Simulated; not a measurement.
# Lu2Si2Br, PBE: a self-consistent calculation at fixed positions

Program: an electronic-structure code (development build), plane waves with its own PAW datasets. The cell is a known structure type with other elements put in, then strained and with its atoms displaced. It was generated, and needn't be a real material.

## Input

Lengths are in Å, energies in eV and positions fractional. Keys for the starting density, mixing and convergence are left out.

```yaml
crystal:
  lattice:
    - [-0.010299, 0.054275, 4.222096]
    - [4.402055, -2.910842, 2.061813]
    - [4.409682, 2.90687, -2.083476]
  atoms:
    - { symbol: Lu, position: [0.482601, 0.706889, 0.738477] }
    - { symbol: Lu, position: [0.437683, 0.341552, 0.293603] }
    - { symbol: Si, position: [0.737, 0.66071, 0.291324] }
    - { symbol: Si, position: [0.209759, 0.344368, 0.704498] }
    - { symbol: Br, position: [0.967135, 0.990328, 0.969926] }
kpoints:
  mp_grid: { grid: [5, 4, 4], shift: [0.0, 0.5, 0.5] }
magnetization:
  spin_polarized: false
scf:
  occupations: { method: fermi_dirac }
  lower_state_search: "off"
hamiltonian:
  pseudopotentials: { kind: paw }
  xc: pbe
basis:
  ecutwfc: 420
```

## Result

- Free energy: -33520.0743 eV per cell, -6704.0149 eV per atom (its zero depends on the PAW datasets)
- Energy extrapolated to zero smearing: -33520.0368 eV per cell
- Valence electrons: 65
- k-points at the start of the run: 40
- Spin: not polarised

Electrons near each atom are the smooth valence density's integral over a sphere (radii in Å: Lu 1.40, Si 1.40, Br 1.40). The spheres may overlap, only waves up to 11 Å⁻¹ are summed, and the values aren't ionic charges.

| Atom | Electrons |
|---|---|
| Lu 1 | 22.86 |
| Lu 2 | 22.93 |
| Si 3 | 3.57 |
| Si 4 | 3.50 |
| Br 5 | 6.11 |

Long-wave Fourier components of the smooth valence density, as its integral over the cell times exp(-iG·r), in electrons:

| h k l | d, Å | Re | Im |
|---|---|---|---|
| 0 1 0 | 4.887 | -15.2 | 2.99 |
| 0 0 1 | 4.884 | -3.84 | 1.61 |
| 0 1 1 | 4.406 | -24.0 | 9.62 |
| 1 0 -1 | 3.814 | 11.6 | 3.66 |
| 1 1 0 | 3.800 | 11.3 | 1.58 |
| 1 0 0 | 3.470 | -31.9 | -8.33 |
| 1 1 -1 | 3.386 | -30.1 | -6.65 |
| 0 1 -1 | 2.935 | 34.1 | -1.99 |
| 1 -1 -1 | 2.732 | 24.0 | 11.6 |
| 1 1 1 | 2.720 | 30.7 | 0.88 |
| 1 0 -2 | 2.689 | 28.3 | 12.1 |
| 1 2 0 | 2.680 | 27.6 | -0.42 |
| 0 2 1 | 2.628 | 25.7 | -9.96 |
| 0 1 2 | 2.626 | 22.5 | -6.69 |

This state isn't known to be the ground state.
